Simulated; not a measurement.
# HfS, a composed functional: a self-consistent calculation at fixed positions

Program: an electronic-structure code (development build), plane waves with its own PAW datasets. The cell is a crystal's, with a point defect. It was generated, and needn't be a real material.

## Input

Lengths are in Å, energies in eV and positions fractional. Keys for the starting density, mixing and convergence are left out.

```yaml
crystal:
  lattice:
    - [1.756563, 3.075821, -0.022299]
    - [-1.81335, 3.108608, -0.009284]
    - [-0.020975, -0.029387, 5.672102]
  atoms:
    - { symbol: Hf, position: [0.012115, 0.000201, 0.006938] }
    - { symbol: S, position: [0.353482, 0.342257, 0.254293] }
kpoints:
  mp_grid: { grid: [6, 6, 3], shift: [0.0, 0.0, 0.0] }
magnetization:
  spin_polarized: false
scf:
  occupations: { method: tetrahedron }
  lower_state_search: "off"
hamiltonian:
  pseudopotentials: { kind: paw }
  xc: { exchange: { slater: 0.9, rpbe: 0.1 }, correlation: lyp }
basis:
  ecutwfc: 420
```

## Result

- Free energy: -16274.8634 eV per cell, -8137.4317 eV per atom (its zero depends on the PAW datasets)
- Valence electrons: 32
- k-points at the start of the run: 56
- Spin: not polarised

Electrons near each atom are the smooth valence density's integral over a sphere (radii in Å: Hf 1.40, S 1.32). The spheres may overlap, only waves up to 11 Å⁻¹ are summed, and the values aren't ionic charges.

| Atom | Electrons |
|---|---|
| Hf 1 | 23.91 |
| S 2 | 5.39 |

Long-wave Fourier components of the smooth valence density, as its integral over the cell times exp(-iG·r), in electrons:

| h k l | d, Å | Re | Im |
|---|---|---|---|
| 0 0 1 | 5.672 | 22.5 | -5.82 |
| 0 1 0 | 3.116 | 16.1 | -2.25 |
| 1 1 0 | 3.092 | 16.6 | 1.14 |
| 1 0 0 | 3.067 | 15.8 | -3.39 |
| 0 0 2 | 2.836 | 14.5 | -1.56 |
| 0 1 1 | 2.733 | 14.4 | 0.42 |
| 0 1 -1 | 2.730 | 18.0 | -0.37 |
| 1 1 -1 | 2.727 | 14.1 | -1.20 |
| 1 0 -1 | 2.711 | 17.9 | -1.69 |
| 1 1 1 | 2.703 | 18.0 | -1.38 |
| 1 0 1 | 2.685 | 14.2 | -0.69 |
| 1 1 -2 | 2.101 | 13.2 | -0.85 |
| 0 1 2 | 2.099 | 13.3 | -0.25 |
| 0 1 -2 | 2.096 | 13.4 | 1.90 |

This state isn't known to be the ground state.
